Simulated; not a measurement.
# SnAuNaKSe4, PBE with spin-orbit coupling: a self-consistent calculation at fixed positions

Program: an electronic-structure code (development build), plane waves with its own PAW datasets. The cell is a crystal's, with a point defect. It was generated, and needn't be a real material.

## Input

Lengths are in Å, energies in eV and positions fractional. Keys for the starting density, mixing and convergence are left out.

```yaml
crystal:
  lattice:
    - [-3.794438, 3.783795, 3.23675]
    - [3.793843, -3.811072, 3.267725]
    - [3.785328, 3.801962, -3.268416]
  atoms:
    - { symbol: Sn, position: [0.520022, 0.460767, 0.00127] }
    - { symbol: Au, position: [0.009453, 0.010509, 0.015452] }
    - { symbol: Na, position: [0.571969, 0.961568, 0.485088] }
    - { symbol: K, position: [0.004202, 0.492922, 0.451502] }
    - { symbol: Se, position: [0.559486, 0.595465, 0.668854] }
    - { symbol: Se, position: [0.456894, 0.092163, 0.018943] }
    - { symbol: Se, position: [0.899386, 0.919, 0.326339] }
    - { symbol: Se, position: [0.06014, 0.386762, 0.973601] }
kpoints:
  mp_grid: { grid: [4, 4, 4], shift: [0.0, 0.5, 0.0] }
magnetization:
  noncollinear: true
  spin_orbit: true
scf:
  occupations: { method: gaussian, width: 0.0159 }
hamiltonian:
  pseudopotentials: { kind: paw_fr }
  xc: pbe
total_charge: -1
basis:
  ecutwfc: 420
```

## Result

- Free energy: -44106.5769 eV per cell, -5513.3221 eV per atom (its zero depends on the PAW datasets)
- Energy extrapolated to zero smearing: -44106.5769 eV per cell
- Valence electrons: 116
- k-points at the start of the run: 32
- Spin: spinor wavefunctions, with every site's spin moment under 0.01 μB

Electrons near each atom are the smooth valence density's integral over a sphere (radii in Å: Sn 1.40, Au 1.40, Na 1.40, K 1.40, Se 1.40). The spheres may overlap, only waves up to 11 Å⁻¹ are summed, and the values aren't ionic charges.

| Atom | Electrons |
|---|---|
| Sn 1 | 12.69 |
| Au 2 | 18.24 |
| Na 3 | 8.35 |
| K 4 | 7.96 |
| Se 5 | 15.25 |
| Se 6 | 15.41 |
| Se 7 | 15.39 |
| Se 8 | 15.29 |

Long-wave Fourier components of the smooth valence density, as its integral over the cell times exp(-iG·r), in electrons:

| h k l | d, Å | Re | Im |
|---|---|---|---|
| 1 -1 0 | 5.368 | 25.4 | 8.36 |
| 0 0 1 | 5.355 | 27.2 | -4.09 |
| 0 1 -1 | 4.958 | 5.59 | -4.78 |
| 1 0 -1 | 4.936 | 2.21 | 2.57 |
| 0 1 0 | 4.935 | 7.27 | -4.21 |
| 1 0 0 | 4.917 | 2.65 | 8.04 |
| 1 -1 1 | 3.793 | 4.98 | -8.28 |
| 1 -1 -1 | 3.790 | 11.9 | -9.39 |
| 1 1 -1 | 3.252 | -12.9 | -4.22 |
| 1 -2 1 | 3.019 | 3.46 | -32.7 |
| 0 1 -2 | 3.014 | 4.68 | -27.1 |
| 1 -2 0 | 3.013 | 4.97 | -23.4 |
| 1 0 -2 | 3.009 | 3.22 | -30.7 |
| 2 -1 -1 | 3.004 | 7.65 | 42.1 |

This state isn't known to be the ground state.
